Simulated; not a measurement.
# N4As4S4, LDA with spin-orbit coupling: a self-consistent calculation at fixed positions

Program: an electronic-structure code (development build), plane waves with its own PAW datasets. The cell is a known structure type with other elements put in, then strained and with its atoms displaced. It was generated, and needn't be a real material.

## Input

Lengths are in Å, energies in eV and positions fractional. Keys for the starting density, mixing and convergence are left out.

```yaml
crystal:
  lattice:
    - [5.760339, 0.019848, 0.110883]
    - [0.019848, 5.96464, 0.042249]
    - [0.110883, 0.042249, 5.853498]
  atoms:
    - { symbol: "N", position: [0.972265, 0.007171, 0.961387] }
    - { symbol: "N", position: [0.49522, 0.021141, 0.487004] }
    - { symbol: "N", position: [0.485704, 0.503065, 0.982637] }
    - { symbol: "N", position: [0.02148, 0.472538, 0.539776] }
    - { symbol: As, position: [0.644343, 0.611085, 0.611115] }
    - { symbol: As, position: [0.91076, 0.374707, 0.135981] }
    - { symbol: As, position: [0.061965, 0.865627, 0.394496] }
    - { symbol: As, position: [0.422387, 0.102102, 0.901796] }
    - { symbol: S, position: [0.410801, 0.377832, 0.373856] }
    - { symbol: S, position: [0.084113, 0.611444, 0.883197] }
    - { symbol: S, position: [0.904339, 0.103082, 0.653079] }
    - { symbol: S, position: [0.605897, 0.898684, 0.089554] }
kpoints:
  mp_grid: { grid: [3, 3, 3], shift: [0.5, 0.0, 0.5] }
magnetization:
  noncollinear: true
  spin_orbit: true
scf:
  occupations: { method: gaussian, width: 0.0121 }
hamiltonian:
  pseudopotentials: { kind: paw_fr }
  xc: lda
basis:
  ecutwfc: 420
```

## Result

- Free energy: -24051.4587 eV per cell, -2004.2882 eV per atom (its zero depends on the PAW datasets)
- Energy extrapolated to zero smearing: -24051.4585 eV per cell
- Valence electrons: 104
- k-points at the start of the run: 14
- Spin: spinor wavefunctions, with every site's spin moment under 0.01 μB

Electrons near each atom are the smooth valence density's integral over a sphere (radii in Å: N 1.02, As 1.40, S 1.32). The spheres may overlap, only waves up to 11 Å⁻¹ are summed, and the values aren't ionic charges.

| Atom | Electrons |
|---|---|
| N 1 | 4.45 |
| N 2 | 4.26 |
| N 3 | 4.28 |
| N 4 | 4.36 |
| As 5 | 13.68 |
| As 6 | 13.77 |
| As 7 | 13.75 |
| As 8 | 14.17 |
| S 9 | 5.02 |
| S 10 | 5.13 |
| S 11 | 5.29 |
| S 12 | 5.46 |

Long-wave Fourier components of the smooth valence density, as its integral over the cell times exp(-iG·r), in electrons:

| h k l | d, Å | Re | Im |
|---|---|---|---|
| 0 1 0 | 5.964 | 0.53 | -0.67 |
| 0 0 1 | 5.850 | 0.45 | 1.50 |
| 1 0 0 | 5.757 | 3.62 | 6.47 |
| 0 1 1 | 4.206 | 1.44 | -14.8 |
| 1 0 1 | 4.184 | -6.07 | -16.8 |
| 1 1 0 | 4.155 | -4.53 | -8.06 |
| 0 1 -1 | 4.147 | 5.28 | -17.2 |
| 1 -1 0 | 4.129 | -0.82 | -13.9 |
| 1 0 -1 | 4.027 | -3.19 | 12.2 |
| 1 1 1 | 3.449 | -7.97 | -7.43 |
| 1 -1 1 | 3.402 | -12.0 | 12.4 |
| 1 -1 -1 | 3.346 | -14.2 | -2.76 |
| 1 1 -1 | 3.329 | -10.1 | 6.62 |
| 0 2 0 | 2.982 | 18.1 | 0.46 |

This state isn't known to be the ground state.
